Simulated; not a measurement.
# K2Ag2Bi2, a composed functional: a self-consistent calculation at fixed positions

Program: an electronic-structure code (development build), plane waves with its own PAW datasets. The cell is a known structure type with other elements put in, at an estimated volume. It was generated, and needn't be a real material.

## Input

Lengths are in Å, energies in eV and positions fractional. Keys for the starting density, mixing and convergence are left out.

```yaml
crystal:
  lattice:
    - [4.914956, 0.0, 0.0]
    - [-2.457478, 4.256479, 0.0]
    - [0.0, 0.0, 9.074614]
  atoms:
    - { symbol: K, position: [0.0, 0.0, 0.0] }
    - { symbol: K, position: [0.0, 0.0, 0.5] }
    - { symbol: Ag, position: [0.3333, 0.6667, 0.25] }
    - { symbol: Ag, position: [0.6666, 0.3333, 0.75] }
    - { symbol: Bi, position: [0.3333, 0.6667, 0.75] }
    - { symbol: Bi, position: [0.6666, 0.3333, 0.25] }
kpoints:
  mp_grid: { grid: [4, 4, 2], shift: [0.0, 0.0, 0.5] }
magnetization:
  spin_polarized: false
scf:
  occupations: { method: fermi_dirac }
  lower_state_search: "off"
hamiltonian:
  pseudopotentials: { kind: paw }
  xc: { exchange: slater, correlation: vwn5 }
basis:
  ecutwfc: 420
```

## Result

- Free energy: -42084.3334 eV per cell, -7014.0556 eV per atom (its zero depends on the PAW datasets)
- Energy extrapolated to zero smearing: -42084.2203 eV per cell
- Valence electrons: 86
- k-points at the start of the run: 7
- Spin: not polarised

Electrons near each atom are the smooth valence density's integral over a sphere (radii in Å: K 1.40, Ag 1.40, Bi 1.40). The spheres may overlap, only waves up to 11 Å⁻¹ are summed, and the values aren't ionic charges.

| Atom | Electrons |
|---|---|
| K 1 | 7.85 |
| K 2 | 7.85 |
| Ag 3 | 18.03 |
| Ag 4 | 18.03 |
| Bi 5 | 12.90 |
| Bi 6 | 12.90 |

Long-wave Fourier components of the smooth valence density, as its integral over the cell times exp(-iG·r), in electrons:

| h k l | d, Å | Re | Im |
|---|---|---|---|
| 0 0 2 | 4.537 | -40.1 | 0.00 |
| 0 1 0 | 4.256 | -13.1 | 0.00 |
| 1 0 0 | 4.256 | -13.1 | -0.01 |
| 1 -1 0 | 4.256 | -13.1 | -0.01 |
| 0 1 1 | 3.854 | 8.19 | 0.00 |
| 0 1 -1 | 3.854 | -8.19 | 0.00 |
| 1 0 1 | 3.854 | -8.19 | 0.00 |
| 1 0 -1 | 3.854 | 8.19 | 0.00 |
| 1 -1 1 | 3.854 | 8.19 | 0.00 |
| 1 -1 -1 | 3.854 | -8.19 | 0.00 |
| 0 1 2 | 3.104 | 31.4 | 0.00 |
| 0 1 -2 | 3.104 | 31.4 | 0.00 |
| 1 0 2 | 3.104 | 31.4 | 0.01 |
| 1 0 -2 | 3.104 | 31.4 | 0.01 |

This state isn't known to be the ground state.
